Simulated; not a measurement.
# LuRbS2, PBE: a self-consistent calculation at fixed positions

Program: an electronic-structure code (development build), plane waves with its own PAW datasets. The cell is a known structure type with other elements put in, then strained and with its atoms displaced. It was generated, and needn't be a real material.

## Input

Lengths are in Å, energies in eV and positions fractional. Keys for the starting density, mixing and convergence are left out.

```yaml
crystal:
  lattice:
    - [3.88168, 0.060521, 0.018424]
    - [-1.888427, 3.443428, -0.007039]
    - [-1.889357, 1.132267, 7.350739]
  atoms:
    - { symbol: Lu, position: [0.510225, 0.561127, 0.484812] }
    - { symbol: Rb, position: [0.027083, 0.99449, 0.029892] }
    - { symbol: S, position: [0.287391, 0.773277, 0.732374] }
    - { symbol: S, position: [0.752288, 0.221886, 0.270349] }
kpoints:
  mp_grid: { grid: [5, 5, 3], shift: [0.0, 0.0, 0.5] }
magnetization:
  spin_polarized: false
scf:
  occupations: { method: fermi_dirac }
  lower_state_search: "off"
hamiltonian:
  pseudopotentials: { kind: paw }
  xc: pbe
basis:
  ecutwfc: 420
```

## Result

- Free energy: -19809.9638 eV per cell, -4952.4909 eV per atom (its zero depends on the PAW datasets)
- Energy extrapolated to zero smearing: -19809.9638 eV per cell
- Valence electrons: 46
- k-points at the start of the run: 38
- Spin: not polarised

Electrons near each atom are the smooth valence density's integral over a sphere (radii in Å: Lu 1.40, Rb 1.40, S 1.32). The spheres may overlap, only waves up to 11 Å⁻¹ are summed, and the values aren't ionic charges.

| Atom | Electrons |
|---|---|
| Lu 1 | 22.74 |
| Rb 2 | 7.58 |
| S 3 | 5.30 |
| S 4 | 5.46 |

Long-wave Fourier components of the smooth valence density, as its integral over the cell times exp(-iG·r), in electrons:

| h k l | d, Å | Re | Im |
|---|---|---|---|
| 0 0 1 | 7.359 | -16.6 | -3.54 |
| 0 0 2 | 3.679 | 16.4 | 1.80 |
| 0 1 0 | 3.430 | -11.0 | 7.05 |
| 1 0 0 | 3.396 | -14.2 | 0.47 |
| 0 1 1 | 3.313 | 15.7 | -5.94 |
| 1 -1 -1 | 3.303 | -12.4 | -4.20 |
| 1 0 -1 | 3.269 | 16.4 | -2.08 |
| 1 -1 0 | 3.207 | 15.4 | 5.53 |
| 0 1 -1 | 2.938 | 24.0 | -6.78 |
| 1 0 1 | 2.926 | 25.9 | -1.55 |
| 1 -1 -2 | 2.850 | 25.1 | 2.18 |
| 0 1 2 | 2.731 | -12.1 | 1.94 |
| 1 0 -2 | 2.699 | -10.5 | 4.60 |
| 1 -1 1 | 2.675 | -10.6 | -7.94 |

This state isn't known to be the ground state.
